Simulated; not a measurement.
# TeBi2O2, a composed functional: a self-consistent calculation at fixed positions

Program: an electronic-structure code (development build), plane waves with its own PAW datasets. The cell is a known structure type with other elements put in, at an estimated volume. It was generated, and needn't be a real material.

## Input

Lengths are in Å, energies in eV and positions fractional. Keys for the starting density, mixing and convergence are left out.

```yaml
crystal:
  lattice:
    - [0.0, 3.976072, 0.0]
    - [3.976072, 0.0, 0.0]
    - [1.988036, 1.988036, -6.240011]
  atoms:
    - { symbol: Te, position: [0.0, 0.0, 0.0] }
    - { symbol: Bi, position: [0.353, 0.353, 0.294] }
    - { symbol: Bi, position: [0.647, 0.647, 0.706] }
    - { symbol: O, position: [0.5, 0.0, 0.0] }
    - { symbol: O, position: [0.0, 0.5, 0.0] }
kpoints:
  mp_grid: { grid: [5, 5, 3], shift: [0.0, 0.0, 0.0] }
magnetization:
  spin_polarized: false
scf:
  occupations: { method: fermi_dirac }
  lower_state_search: "off"
hamiltonian:
  pseudopotentials: { kind: paw }
  xc: { exchange: r2scan, correlation: pbe }
basis:
  ecutwfc: 500
```

## Result

- Free energy: -32943.5485 eV per cell, -6588.7097 eV per atom (its zero depends on the PAW datasets)
- Energy extrapolated to zero smearing: -32943.5031 eV per cell
- Valence electrons: 58
- k-points at the start of the run: 24
- Spin: not polarised

Electrons near each atom are the smooth valence density's integral over a sphere (radii in Å: Te 1.40, Bi 1.40, O 0.95). The spheres may overlap, only waves up to 11 Å⁻¹ are summed, and the values aren't ionic charges.

| Atom | Electrons |
|---|---|
| Te 1 | 14.69 |
| Bi 2 | 12.59 |
| Bi 3 | 12.59 |
| O 4 | 5.85 |
| O 5 | 5.85 |

Long-wave Fourier components of the smooth valence density, as its integral over the cell times exp(-iG·r), in electrons:

| h k l | d, Å | Re | Im |
|---|---|---|---|
| 0 0 1 | 6.240 | 18.0 | 0.00 |
| 0 1 0 | 3.788 | -0.52 | 0.00 |
| 0 1 1 | 3.788 | -0.52 | 0.00 |
| 1 0 0 | 3.788 | -0.52 | 0.00 |
| 1 0 1 | 3.788 | -0.52 | 0.00 |
| 0 0 2 | 3.120 | 4.66 | 0.00 |
| 0 1 2 | 2.874 | 22.8 | 0.00 |
| 0 1 -1 | 2.874 | 22.8 | 0.00 |
| 1 0 2 | 2.874 | 22.8 | 0.00 |
| 1 0 -1 | 2.874 | 22.8 | 0.00 |
| 1 1 1 | 2.812 | 14.8 | 0.00 |
| 1 -1 0 | 2.812 | 14.8 | 0.00 |
| 1 1 0 | 2.563 | -3.42 | 0.00 |
| 1 1 2 | 2.563 | -3.41 | 0.00 |

This state isn't known to be the ground state.
